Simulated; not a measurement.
# SnHgK2Se4, HSE06: a self-consistent calculation at fixed positions

Program: an electronic-structure code (development build), plane waves with its own PAW datasets. The cell is strained, with displaced atoms. It was generated, and needn't be a real material.

## Input

Lengths are in Å, energies in eV and positions fractional. Keys for the starting density, mixing and convergence are left out.

```yaml
crystal:
  lattice:
    - [-4.010941, 3.963309, 3.36463]
    - [3.948736, -4.010083, 3.346715]
    - [4.078369, 4.077511, -3.418932]
  atoms:
    - { symbol: Sn, position: [0.452891, 0.452186, 0.973052] }
    - { symbol: Hg, position: [0.993679, 0.000592, 0.030123] }
    - { symbol: K, position: [0.525763, 0.017859, 0.525267] }
    - { symbol: K, position: [0.998587, 0.479578, 0.483318] }
    - { symbol: Se, position: [0.55828, 0.538216, 0.654522] }
    - { symbol: Se, position: [0.411285, 0.097466, 0.992138] }
    - { symbol: Se, position: [0.968152, 0.938714, 0.396117] }
    - { symbol: Se, position: [0.087481, 0.434396, 0.973692] }
kpoints:
  mp_grid: { grid: [2, 2, 2], shift: [0, 0, 0] }
magnetization:
  spin_polarized: false
scf:
  occupations: { method: fermi_dirac }
hamiltonian:
  pseudopotentials: { kind: paw }
  xc: hse06
basis:
  ecutwfc: 420
```

## Result

The hybrid ran on the mesh above. Its free energy and density were then corrected to a 4×4×3 mesh, by adding the change that a PBE run showed between the two meshes.

- Free energy: -44809.2794 eV per cell, -5601.1599 eV per atom (its zero depends on the PAW datasets)
- Valence electrons: 116
- k-points at the start of the run: 8
- Spin: not polarised

Electrons near each atom are the smooth valence density's integral over a sphere (radii in Å: Sn 1.40, Hg 1.40, K 1.40, Se 1.40). The spheres may overlap, only waves up to 11 Å⁻¹ are summed, and the values aren't ionic charges.

| Atom | Electrons |
|---|---|
| Sn 1 | 12.51 |
| Hg 2 | 18.60 |
| K 3 | 7.86 |
| K 4 | 7.85 |
| Se 5 | 15.04 |
| Se 6 | 15.29 |
| Se 7 | 14.95 |
| Se 8 | 15.17 |

Long-wave Fourier components of the smooth valence density, as its integral over the cell times exp(-iG·r), in electrons:

| h k l | d, Å | Re | Im |
|---|---|---|---|
| 0 0 1 | 5.727 | 22.8 | 5.23 |
| 1 -1 0 | 5.633 | 28.7 | -3.90 |
| 1 0 -1 | 5.194 | 2.56 | 1.19 |
| 0 1 -1 | 5.186 | -0.20 | 2.52 |
| 1 0 0 | 5.118 | 6.93 | -8.23 |
| 0 1 0 | 5.103 | 4.16 | -10.0 |
| 1 -1 1 | 4.020 | 6.50 | 0.76 |
| 1 -1 -1 | 4.013 | 8.72 | 1.04 |
| 1 1 -1 | 3.355 | -13.2 | 7.61 |
| 1 0 -2 | 3.212 | 5.68 | -31.7 |
| 0 1 -2 | 3.212 | 9.38 | -22.2 |
| 2 -1 -1 | 3.163 | 5.06 | 36.0 |
| 1 0 1 | 3.158 | 1.43 | -38.2 |
| 1 -2 1 | 3.157 | 7.68 | -31.4 |

This state isn't known to be the ground state.
